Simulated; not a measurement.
# Nd2S2F2, ωPBEh: a self-consistent calculation at fixed positions

Program: an electronic-structure code (development build), plane waves with its own PAW datasets. The cell is a known structure type with other elements put in, at an estimated volume. It was generated, and needn't be a real material.

## Input

Lengths are in Å, energies in eV and positions fractional. Keys for the starting density, mixing and convergence are left out.

```yaml
crystal:
  lattice:
    - [3.943667, 0.0, 0.0]
    - [0.0, 3.943667, 0.0]
    - [0.0, 0.0, 6.830663]
  atoms:
    - { symbol: Nd, position: [0.25, 0.25, 0.23005], spin: 3.0 }
    - { symbol: Nd, position: [0.75, 0.75, 0.76995], spin: 3.0 }
    - { symbol: S, position: [0.25, 0.25, 0.6504] }
    - { symbol: S, position: [0.75, 0.75, 0.3496] }
    - { symbol: F, position: [0.75, 0.25, 0.0] }
    - { symbol: F, position: [0.25, 0.75, 0.0] }
kpoints:
  mp_grid: { grid: [5, 5, 3], shift: [0, 0, 0] }
magnetization:
  spin_polarized: true
scf:
  occupations: { method: fermi_dirac, width: 0.0582 }
hamiltonian:
  pseudopotentials: { kind: paw }
  xc: wpbeh
basis:
  ecutwfc: 420
```

## Result

- Free energy: -18094.1827 eV per cell, -3015.6971 eV per atom (its zero depends on the PAW datasets)
- Energy extrapolated to zero smearing: -18094.1827 eV per cell
- Valence electrons: 54
- k-points at the start of the run: 12
- Spin: collinear
- Total spin moment of the cell: about 6.0 μB

Electrons near each atom are the smooth valence density's integral over a sphere (radii in Å: Nd 1.40, S 1.32, F 0.96). The spheres may overlap, only waves up to 11 Å⁻¹ are summed, and the values aren't ionic charges. The spin moments are the program's own, from other spheres that don't overlap.

| Atom | Electrons | Spin moment, μB |
|---|---|---|
| Nd 1 | 11.33 | 2.94 |
| Nd 2 | 11.33 | 2.94 |
| S 3 | 5.47 | -0.04 |
| S 4 | 5.47 | -0.04 |
| F 5 | 6.76 | 0.00 |
| F 6 | 6.76 | 0.00 |

Long-wave Fourier components of the smooth valence density, as its integral over the cell times exp(-iG·r), in electrons:

| h k l | d, Å | Re | Im |
|---|---|---|---|
| 0 0 1 | 6.831 | 10.1 | 0.00 |
| 0 0 2 | 3.415 | -4.97 | 0.00 |
| 0 1 1 | 3.415 | -9.48 | 0.00 |
| 0 1 -1 | 3.415 | 9.48 | 0.00 |
| 1 0 1 | 3.415 | -9.48 | 0.00 |
| 1 0 -1 | 3.415 | 9.48 | 0.00 |
| 1 1 0 | 2.789 | -5.93 | 0.00 |
| 1 -1 0 | 2.789 | 5.93 | 0.00 |
| 0 1 2 | 2.582 | -6.35 | 0.00 |
| 0 1 -2 | 2.582 | 6.35 | 0.00 |
| 1 0 2 | 2.582 | -6.35 | 0.00 |
| 1 0 -2 | 2.582 | 6.35 | 0.00 |
| 1 1 1 | 2.582 | 11.1 | 0.01 |
| 1 1 -1 | 2.582 | 11.1 | -0.01 |

This state isn't known to be the ground state. A hybrid can settle in a wrong state on a partly filled d or f shell, so these values are doubtful.
